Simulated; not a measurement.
# Se4SbCdCu2, r2SCAN with spin-orbit coupling: a self-consistent calculation at fixed positions

Program: an electronic-structure code (development build), plane waves with its own PAW datasets. The cell is a known structure type with other elements put in, at an estimated volume. It was generated, and needn't be a real material.

## Input

Lengths are in Å, energies in eV and positions fractional. Keys for the starting density, mixing and convergence are left out.

```yaml
crystal:
  lattice:
    - [0.0, 5.87169, 0.0]
    - [5.87169, 0.0, 0.0]
    - [2.935845, 2.935845, -5.739082]
  atoms:
    - { symbol: Se, position: [0.39975, 0.39975, 0.7247] }
    - { symbol: Se, position: [0.60025, 0.12445, 0.2753] }
    - { symbol: Se, position: [0.87555, 0.87555, 0.7247] }
    - { symbol: Se, position: [0.12445, 0.60025, 0.2753] }
    - { symbol: Sb, position: [0.5, 0.5, 0.0] }
    - { symbol: Cd, position: [0.0, 0.0, 0.0] }
    - { symbol: Cu, position: [0.75, 0.25, 0.5], spin: 1, spin_axis: [0.41446, 0.41446, -0.81021] }
    - { symbol: Cu, position: [0.25, 0.75, 0.5], spin: 1, spin_axis: [0.41446, 0.41446, -0.81021] }
kpoints:
  mp_grid: { grid: [4, 4, 3], shift: [0.5, 0.5, 0.5] }
magnetization:
  noncollinear: true
  spin_orbit: true
scf:
  occupations: { method: cold, width: 0.2126 }
hamiltonian:
  pseudopotentials: { kind: paw_fr }
  xc: r2scan
basis:
  ecutwfc: 500
```

## Result

- Free energy: -49908.8662 eV per cell, -6238.6083 eV per atom (its zero depends on the PAW datasets)
- Energy extrapolated to zero smearing: -49908.8648 eV per cell
- Valence electrons: 137
- k-points at the start of the run: 26
- Spin: spinor wavefunctions, with every site's spin moment under 0.01 μB

Electrons near each atom are the smooth valence density's integral over a sphere (radii in Å: Se 1.40, Sb 1.40, Cd 1.40, Cu 1.40). The spheres may overlap, only waves up to 11 Å⁻¹ are summed, and the values aren't ionic charges.

| Atom | Electrons |
|---|---|
| Se 1 | 15.16 |
| Se 2 | 15.16 |
| Se 3 | 15.16 |
| Se 4 | 15.16 |
| Sb 5 | 13.19 |
| Cd 6 | 18.67 |
| Cu 7 | 18.53 |
| Cu 8 | 18.53 |

Long-wave Fourier components of the smooth valence density, as its integral over the cell times exp(-iG·r), in electrons:

| h k l | d, Å | Re | Im |
|---|---|---|---|
| 0 0 1 | 5.739 | -13.9 | 0.00 |
| 0 1 0 | 5.227 | 2.37 | 0.00 |
| 0 1 1 | 5.227 | 2.37 | 0.00 |
| 1 0 0 | 5.227 | 2.37 | 0.00 |
| 1 0 1 | 5.227 | 2.37 | 0.00 |
| 1 1 1 | 4.152 | -5.67 | 0.00 |
| 1 -1 0 | 4.152 | -5.67 | 0.00 |
| 1 1 0 | 3.364 | 54.5 | 45.9 |
| 1 1 2 | 3.364 | 54.5 | -45.9 |
| 1 -1 1 | 3.364 | 54.5 | 45.9 |
| 1 -1 -1 | 3.364 | 54.5 | -45.9 |
| 0 1 2 | 3.206 | 7.74 | 0.00 |
| 0 1 -1 | 3.206 | 7.74 | 0.00 |
| 1 0 2 | 3.206 | 7.74 | 0.00 |

This state isn't known to be the ground state.
